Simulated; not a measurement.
# Cu2W2O8, a composed functional: a self-consistent calculation at fixed positions

Program: an electronic-structure code (development build), plane waves with its own PAW datasets. The cell is strained, with displaced atoms. It was generated, and needn't be a real material.

## Input

Lengths are in Å, energies in eV and positions fractional. Keys for the starting density, mixing and convergence are left out.

```yaml
crystal:
  lattice:
    - [4.715031, -0.015259, -0.002345]
    - [-0.752716, 5.81113, 0.02981]
    - [-0.21682, 0.140148, 4.923558]
  atoms:
    - { symbol: Cu, position: [0.517964, 0.665117, 0.260875] }
    - { symbol: Cu, position: [0.472105, 0.336291, 0.740813] }
    - { symbol: W, position: [0.982618, 0.173014, 0.244688] }
    - { symbol: W, position: [0.022913, 0.848274, 0.74643] }
    - { symbol: O, position: [0.26156, 0.378112, 0.406794] }
    - { symbol: O, position: [0.745028, 0.629826, 0.601124] }
    - { symbol: O, position: [0.216414, 0.905443, 0.43561] }
    - { symbol: O, position: [0.782572, 0.089742, 0.55099] }
    - { symbol: O, position: [0.760349, 0.358528, 0.073002] }
    - { symbol: O, position: [0.258123, 0.636291, 0.921706] }
    - { symbol: O, position: [0.791204, 0.873517, 0.082613] }
    - { symbol: O, position: [0.20665, 0.117535, 0.924017] }
kpoints:
  mp_grid: { grid: [4, 3, 4], shift: [0.5, 0.0, 0.0] }
magnetization:
  spin_polarized: false
scf:
  occupations: { method: fermi_dirac, width: 0.0134 }
  lower_state_search: "off"
hamiltonian:
  pseudopotentials: { kind: paw }
  xc: { exchange: pbe, correlation: none }
basis:
  ecutwfc: 420
```

## Result

- Free energy: -38177.5572 eV per cell, -3181.4631 eV per atom (its zero depends on the PAW datasets)
- Energy extrapolated to zero smearing: -38177.5549 eV per cell
- Valence electrons: 114
- k-points at the start of the run: 24
- Spin: not polarised

Electrons near each atom are the smooth valence density's integral over a sphere (radii in Å: Cu 1.40, W 1.40, O 0.95). The spheres may overlap, only waves up to 11 Å⁻¹ are summed, and the values aren't ionic charges.

| Atom | Electrons |
|---|---|
| Cu 1 | 18.81 |
| Cu 2 | 18.80 |
| W 3 | 13.62 |
| W 4 | 13.46 |
| O 5 | 5.79 |
| O 6 | 5.75 |
| O 7 | 5.79 |
| O 8 | 5.80 |
| O 9 | 5.76 |
| O 10 | 5.64 |
| O 11 | 5.79 |
| O 12 | 5.86 |

Long-wave Fourier components of the smooth valence density, as its integral over the cell times exp(-iG·r), in electrons:

| h k l | d, Å | Re | Im |
|---|---|---|---|
| 0 1 0 | 5.806 | -3.73 | -0.21 |
| 0 0 1 | 4.923 | -1.86 | -0.21 |
| 1 0 0 | 4.670 | -8.34 | -1.34 |
| 1 -1 0 | 3.895 | 32.0 | 1.55 |
| 0 1 1 | 3.818 | 9.22 | -0.35 |
| 0 1 -1 | 3.694 | -10.2 | -0.95 |
| 1 0 -1 | 3.458 | -3.65 | 0.27 |
| 1 1 0 | 3.428 | 24.7 | -0.55 |
| 1 0 1 | 3.323 | 9.10 | -0.14 |
| 1 -1 -1 | 3.141 | -39.3 | -1.54 |
| 1 -1 1 | 2.975 | 32.1 | 1.86 |
| 0 2 0 | 2.903 | -17.5 | 1.04 |
| 1 1 -1 | 2.825 | 34.2 | -1.19 |
| 1 1 1 | 2.800 | -32.9 | -1.13 |

This state isn't known to be the ground state.
